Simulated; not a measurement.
# TbRh5, PBE +U: a self-consistent calculation at fixed positions

Program: an electronic-structure code (development build), plane waves with its own PAW datasets. The cell matches entry 1523666 of the Crystallography Open Database, at 0.964 times its volume per atom.

## Input

Lengths are in Å, energies in eV and positions fractional. Keys for the starting density, mixing and convergence are left out.

```yaml
crystal:
  lattice:
    - [5.07241022, 0.0, 0.0]
    - [-2.53620511, 4.39283174, 0.0]
    - [0.0, 0.0, 4.23853523]
  atoms:
    - { symbol: Tb, position: [0.0, 0.0, 0.0] }
    - { symbol: Rh, position: [0.5, 0.0, 0.5] }
    - { symbol: Rh, position: [0.5, 0.5, 0.5] }
    - { symbol: Rh, position: [0.0, 0.5, 0.5] }
    - { symbol: Rh, position: [0.3333, 0.6667, 0.0] }
    - { symbol: Rh, position: [0.6666, 0.3333, 0.0] }
kpoints:
  mp_grid: { grid: [4, 4, 4], shift: [0.0, 0.0, 0.0] }
magnetization:
  spin_polarized: true
scf:
  occupations: { method: fermi_dirac }
hamiltonian:
  pseudopotentials: { kind: paw }
  xc: pbe
  hubbard:
    projectors: atomic
    sites:
      - { species: Rh, l: d, u: 2.49, j: 0.85 }
      - { species: Tb, l: f, u: 7.76, j: 0.87 }
basis:
  ecutwfc: 420
```

## Result

- Free energy: -41954.8291 eV per cell, -6992.4715 eV per atom (its zero depends on the PAW datasets)
- Energy extrapolated to zero smearing: -41954.7365 eV per cell
- Valence electrons: 104
- k-points at the start of the run: 36 (the crystal's symmetry wasn't imposed)
- Spin: collinear
- Total spin moment of the cell: about 6.0 μB

Electrons near each atom are the smooth valence density's integral over a sphere (radii in Å: Tb 1.40, Rh 1.40). The spheres may overlap, only waves up to 11 Å⁻¹ are summed, and the values aren't ionic charges. The spin moments are the program's own, from other spheres that don't overlap.

| Atom | Electrons | Spin moment, μB |
|---|---|---|
| Tb 1 | 16.73 | 6.05 |
| Rh 2 | 16.65 | -0.03 |
| Rh 3 | 16.65 | -0.04 |
| Rh 4 | 16.65 | -0.03 |
| Rh 5 | 16.60 | -0.02 |
| Rh 6 | 16.60 | -0.02 |

Long-wave Fourier components of the smooth valence density, as its integral over the cell times exp(-iG·r), in electrons:

| h k l | d, Å | Re | Im |
|---|---|---|---|
| 1 0 0 | 4.393 | -12.6 | 0.00 |
| 1 -1 0 | 4.393 | -12.6 | 0.00 |
| 0 1 0 | 4.393 | -12.6 | 0.00 |
| 0 0 1 | 4.239 | 1.04 | 0.00 |
| 1 0 1 | 3.050 | 11.5 | 0.00 |
| 1 0 -1 | 3.050 | 11.5 | 0.00 |
| 1 -1 1 | 3.050 | 11.5 | 0.00 |
| 1 -1 -1 | 3.050 | 11.5 | 0.00 |
| 0 1 1 | 3.050 | 11.5 | 0.00 |
| 0 1 -1 | 3.050 | 11.5 | 0.00 |
| 2 -1 0 | 2.536 | 18.8 | 0.01 |
| 1 1 0 | 2.536 | 18.8 | 0.01 |
| 1 -2 0 | 2.536 | 18.8 | 0.01 |
| 2 0 0 | 2.196 | 23.7 | 0.00 |

This state isn't known to be the ground state. An open f shell has many self-consistent states, and a run often ends in a higher one.
